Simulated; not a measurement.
# Pd3Gd, PBEsol: a self-consistent calculation at fixed positions

Program: an electronic-structure code (development build), plane waves with its own PAW datasets. The cell is a known structure type with other elements put in, at an estimated volume. It was generated, and needn't be a real material.

## Input

Lengths are in Å, energies in eV and positions fractional. Keys for the starting density, mixing and convergence are left out.

```yaml
crystal:
  lattice:
    - [3.970643, 0.0, 0.0]
    - [0.0, 3.970643, 0.0]
    - [0.0, 0.0, 3.970643]
  atoms:
    - { symbol: Pd, position: [0.0, 0.5, 0.5] }
    - { symbol: Pd, position: [0.5, 0.0, 0.5] }
    - { symbol: Pd, position: [0.5, 0.5, 0.0] }
    - { symbol: Gd, position: [0.0, 0.0, 0.0] }
kpoints:
  mp_grid: { grid: [5, 5, 5], shift: [0.5, 0.5, 0.5] }
magnetization:
  spin_polarized: false
scf:
  occupations: { method: cold, width: 0.024 }
  lower_state_search: "off"
hamiltonian:
  pseudopotentials: { kind: paw }
  xc: pbesol
basis:
  ecutwfc: 420
```

## Result

- Free energy: -29943.1953 eV per cell, -7485.7988 eV per atom (its zero depends on the PAW datasets)
- Energy extrapolated to zero smearing: -29943.1932 eV per cell
- Valence electrons: 72
- k-points at the start of the run: 10
- Spin: not polarised

Electrons near each atom are the smooth valence density's integral over a sphere (radii in Å: Pd 1.40, Gd 1.40). The spheres may overlap, only waves up to 11 Å⁻¹ are summed, and the values aren't ionic charges.

| Atom | Electrons |
|---|---|
| Pd 1 | 17.49 |
| Pd 2 | 17.49 |
| Pd 3 | 17.49 |
| Gd 4 | 16.22 |

Long-wave Fourier components of the smooth valence density, as its integral over the cell times exp(-iG·r), in electrons:

| h k l | d, Å | Re | Im |
|---|---|---|---|
| 0 0 1 | 3.971 | -1.03 | 0.00 |
| 0 1 0 | 3.971 | -1.03 | 0.00 |
| 1 0 0 | 3.971 | -1.03 | 0.00 |
| 0 1 1 | 2.808 | -1.11 | 0.00 |
| 0 1 -1 | 2.808 | -1.11 | 0.00 |
| 1 0 1 | 2.808 | -1.11 | 0.00 |
| 1 0 -1 | 2.808 | -1.11 | 0.00 |
| 1 1 0 | 2.808 | -1.11 | 0.00 |
| 1 -1 0 | 2.808 | -1.11 | 0.00 |
| 1 1 1 | 2.292 | 34.5 | 0.00 |
| 1 1 -1 | 2.292 | 34.5 | 0.00 |
| 1 -1 1 | 2.292 | 34.5 | 0.00 |
| 1 -1 -1 | 2.292 | 34.5 | 0.00 |
| 0 0 2 | 1.985 | 28.3 | 0.00 |

This state isn't known to be the ground state.
